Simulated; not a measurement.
# Cd3Se2O8H, PBE: a self-consistent calculation at fixed positions

Program: an electronic-structure code (development build), plane waves with its own PAW datasets. The cell is a known structure type with other elements put in, at an estimated volume. It was generated, and needn't be a real material.

## Input

Lengths are in Å, energies in eV and positions fractional. Keys for the starting density, mixing and convergence are left out.

```yaml
crystal:
  lattice:
    - [4.880908, 2.859785, 0.0]
    - [4.880908, -2.859785, 0.0]
    - [2.880422, 0.0, -6.993623]
  atoms:
    - { symbol: Cd, position: [0.0, 0.0, 0.0] }
    - { symbol: Cd, position: [0.19775, 0.19775, 0.39309] }
    - { symbol: Cd, position: [0.80225, 0.80225, 0.60691] }
    - { symbol: Se, position: [0.42695, 0.42695, 0.76459] }
    - { symbol: Se, position: [0.57305, 0.57305, 0.23541] }
    - { symbol: O, position: [0.6984, 0.27338, 0.30997] }
    - { symbol: O, position: [0.72662, 0.3016, 0.69003] }
    - { symbol: O, position: [0.3016, 0.72662, 0.69003] }
    - { symbol: O, position: [0.27338, 0.6984, 0.30997] }
    - { symbol: O, position: [0.39012, 0.39012, 0.97966] }
    - { symbol: O, position: [0.60988, 0.60988, 0.02034] }
    - { symbol: O, position: [0.28684, 0.28684, 0.73664] }
    - { symbol: O, position: [0.71316, 0.71316, 0.26336] }
    - { symbol: H, position: [0.5, 0.5, 0.0] }
kpoints:
  mp_grid: { grid: [4, 4, 3], shift: [0.5, 0.5, 0.5] }
magnetization:
  spin_polarized: false
scf:
  occupations: { method: gaussian, width: 0.2784 }
  lower_state_search: "off"
hamiltonian:
  pseudopotentials: { kind: paw }
  xc: pbe
basis:
  ecutwfc: 420
```

## Result

- Free energy: -40234.8975 eV per cell, -2873.9212 eV per atom (its zero depends on the PAW datasets)
- Energy extrapolated to zero smearing: -40234.7757 eV per cell
- Valence electrons: 141
- k-points at the start of the run: 16
- Spin: not polarised

Electrons near each atom are the smooth valence density's integral over a sphere (radii in Å: Cd 1.40, Se 1.40, O 0.95, H 0.66). The spheres may overlap, only waves up to 11 Å⁻¹ are summed, and the values aren't ionic charges.

| Atom | Electrons |
|---|---|
| Cd 1 | 18.42 |
| Cd 2 | 18.43 |
| Cd 3 | 18.43 |
| Se 4 | 21.67 |
| Se 5 | 21.67 |
| O 6 | 6.11 |
| O 7 | 6.11 |
| O 8 | 6.11 |
| O 9 | 6.11 |
| O 10 | 6.14 |
| O 11 | 6.14 |
| O 12 | 6.12 |
| O 13 | 6.12 |
| H 14 | 1.01 |

Long-wave Fourier components of the smooth valence density, as its integral over the cell times exp(-iG·r), in electrons:

| h k l | d, Å | Re | Im |
|---|---|---|---|
| 0 0 1 | 6.994 | -4.94 | 0.00 |
| 0 1 0 | 4.831 | -12.5 | 0.00 |
| 1 0 0 | 4.831 | -12.5 | 0.00 |
| 1 1 1 | 4.693 | -1.38 | 0.00 |
| 1 1 0 | 4.513 | 20.1 | 0.00 |
| 0 1 1 | 4.418 | 2.03 | 0.00 |
| 1 0 1 | 4.418 | 2.03 | 0.00 |
| 0 1 -1 | 3.643 | -3.54 | 0.00 |
| 1 0 -1 | 3.643 | -3.54 | 0.00 |
| 0 0 2 | 3.497 | -15.2 | 0.00 |
| 1 1 2 | 3.479 | 2.84 | 0.00 |
| 1 1 -1 | 3.267 | 59.6 | 0.00 |
| 0 1 2 | 3.155 | 60.4 | 0.00 |
| 1 0 2 | 3.155 | 60.4 | 0.00 |

This state isn't known to be the ground state.
